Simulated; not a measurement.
# Pt2Si2Tm, PBE: a self-consistent calculation at fixed positions

Program: an electronic-structure code (development build), plane waves with its own PAW datasets. The cell is a slab in vacuum. It was generated, and needn't be a real material.

## Input

Lengths are in Å, energies in eV and positions fractional. Keys for the starting density, mixing and convergence are left out.

```yaml
crystal:
  lattice:
    - [5.600409, 0.0, 0.0]
    - [1.440574, -3.743018, 0.0]
    - [0.0, 0.0, 19.75567561]
  atoms:
    - { symbol: Pt, position: [0.566565, 0.17504, 0.45782267] }
    - { symbol: Pt, position: [0.696339, 0.641202, 0.54623373] }
    - { symbol: Si, position: [0.538922, 0.174787, 0.5697439] }
    - { symbol: Si, position: [0.804367, 0.579348, 0.4302561] }
    - { symbol: Tm, position: [0.152519, 0.863644, 0.49728825] }
  symmetry: { detect: false, time_reversal: true }
kpoints:
  mp_grid: { grid: [4, 5, 1], shift: [0.5, 0.5, 0.0] }
magnetization:
  spin_polarized: true
scf:
  occupations: { method: fermi_dirac }
  lower_state_search: "off"
hamiltonian:
  pseudopotentials: { kind: paw }
  xc: pbe
efield:
  axis: 3
  dipole_correction: true
basis:
  ecutwfc: 420
```

## Result

- Free energy: -39229.2284 eV per cell, -7845.8457 eV per atom (its zero depends on the PAW datasets)
- Energy extrapolated to zero smearing: -39229.0620 eV per cell
- Valence electrons: 67
- k-points at the start of the run: 10
- Spin: collinear
- Total spin moment of the cell: about 1.4 μB

Electrons near each atom are the smooth valence density's integral over a sphere (radii in Å: Pt 1.40, Si 1.40, Tm 1.40). The spheres may overlap, only waves up to 11 Å⁻¹ are summed, and the values aren't ionic charges. The spin moments are the program's own, from other spheres that don't overlap.

| Atom | Electrons | Spin moment, μB |
|---|---|---|
| Pt 1 | 17.31 | 0.01 |
| Pt 2 | 17.46 | 0.01 |
| Si 3 | 4.35 | 0.00 |
| Si 4 | 3.54 | 0.01 |
| Tm 5 | 20.80 | 1.35 |

Long-wave Fourier components of the smooth valence density, as its integral over the cell times exp(-iG·r), in electrons:

| h k l | d, Å | Re | Im |
|---|---|---|---|
| 0 0 1 | 19.756 | -63.9 | 0.05 |
| 0 0 2 | 9.878 | 55.5 | 0.01 |
| 0 0 3 | 6.585 | -43.9 | -0.24 |
| 1 0 0 | 5.227 | -9.12 | 7.36 |
| 1 0 1 | 5.053 | 6.14 | -5.53 |
| 1 0 -1 | 5.053 | 10.1 | -6.64 |
| 0 0 4 | 4.939 | 31.6 | 0.67 |
| 1 0 2 | 4.620 | -1.57 | 1.31 |
| 1 0 -2 | 4.620 | -9.15 | 3.93 |
| 1 0 3 | 4.094 | -3.81 | 4.47 |
| 1 0 -3 | 4.094 | 6.74 | -0.12 |
| 0 0 5 | 3.951 | -20.7 | -1.24 |
| 1 1 0 | 3.746 | 8.21 | 0.68 |
| 0 1 0 | 3.743 | 8.43 | 11.1 |

A later search on this cell and these settings reached a state 1.8 meV per atom lower, so the state above isn't the ground state. An open f shell has many self-consistent states, and a run often ends in a higher one.
